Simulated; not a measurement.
# Cu2As2O7, PBE: a self-consistent calculation at fixed positions

Program: an electronic-structure code (development build), plane waves with its own PAW datasets. The cell is a slab in vacuum. It was generated, and needn't be a real material.

## Input

Lengths are in Å, energies in eV and positions fractional. Keys for the starting density, mixing and convergence are left out.

```yaml
crystal:
  lattice:
    - [4.830263, 0.0, 0.0]
    - [1.121799, -5.36748, 0.0]
    - [0.0, 0.0, 16.062961]
  atoms:
    - { symbol: Cu, position: [0.631634, 0.592905, 0.142682] }
    - { symbol: Cu, position: [0.771509, 0.17863, 0.259492] }
    - { symbol: As, position: [0.200665, 0.140046, 0.108536] }
    - { symbol: As, position: [0.15535, 0.612861, 0.298918] }
    - { symbol: O, position: [0.024613, 0.968157, 0.041437] }
    - { symbol: O, position: [0.909415, 0.27727, 0.173747] }
    - { symbol: O, position: [0.467582, 0.45158, 0.237687] }
    - { symbol: O, position: [0.463008, 0.981272, 0.16075] }
    - { symbol: O, position: [0.713678, 0.60505, 0.030447] }
    - { symbol: O, position: [0.934262, 0.78975, 0.234498] }
    - { symbol: O, position: [0.357758, 0.34941, 0.058109] }
kpoints:
  mp_grid: { grid: [4, 4, 1], shift: [0.0, 0.0, 0.0] }
magnetization:
  spin_polarized: false
scf:
  occupations: { method: fermi_dirac }
  lower_state_search: "off"
hamiltonian:
  pseudopotentials: { kind: paw }
  xc: pbe
basis:
  ecutwfc: 420
```

## Result

- Free energy: -26918.6674 eV per cell, -2447.1516 eV per atom (its zero depends on the PAW datasets)
- Energy extrapolated to zero smearing: -26918.4501 eV per cell
- Valence electrons: 110
- k-points at the start of the run: 10
- Spin: not polarised

Electrons near each atom are the smooth valence density's integral over a sphere (radii in Å: Cu 1.40, As 1.40, O 0.95). The spheres may overlap, only waves up to 11 Å⁻¹ are summed, and the values aren't ionic charges.

| Atom | Electrons |
|---|---|
| Cu 1 | 18.76 |
| Cu 2 | 19.26 |
| As 3 | 16.48 |
| As 4 | 14.81 |
| O 5 | 5.47 |
| O 6 | 5.84 |
| O 7 | 5.67 |
| O 8 | 5.79 |
| O 9 | 5.24 |
| O 10 | 5.71 |
| O 11 | 5.56 |

Long-wave Fourier components of the smooth valence density, as its integral over the cell times exp(-iG·r), in electrons:

| h k l | d, Å | Re | Im |
|---|---|---|---|
| 0 0 1 | 16.063 | 41.9 | -83.4 |
| 0 0 2 | 8.031 | -32.9 | -41.8 |
| 0 1 0 | 5.367 | -9.93 | -8.58 |
| 0 0 3 | 5.354 | -10.7 | 5.03 |
| 0 1 1 | 5.091 | -7.41 | 3.62 |
| 0 1 -1 | 5.091 | 7.58 | -13.2 |
| 1 0 0 | 4.728 | 1.25 | 9.92 |
| 1 0 1 | 4.536 | 4.79 | 0.50 |
| 1 0 -1 | 4.536 | -17.1 | 3.36 |
| 0 1 2 | 4.463 | -1.78 | 3.38 |
| 0 1 -2 | 4.463 | 12.2 | 5.51 |
| 1 0 2 | 4.074 | 1.38 | -1.95 |
| 1 0 -2 | 4.074 | -8.04 | -26.2 |
| 0 0 4 | 4.016 | 6.04 | -12.9 |

This state isn't known to be the ground state.
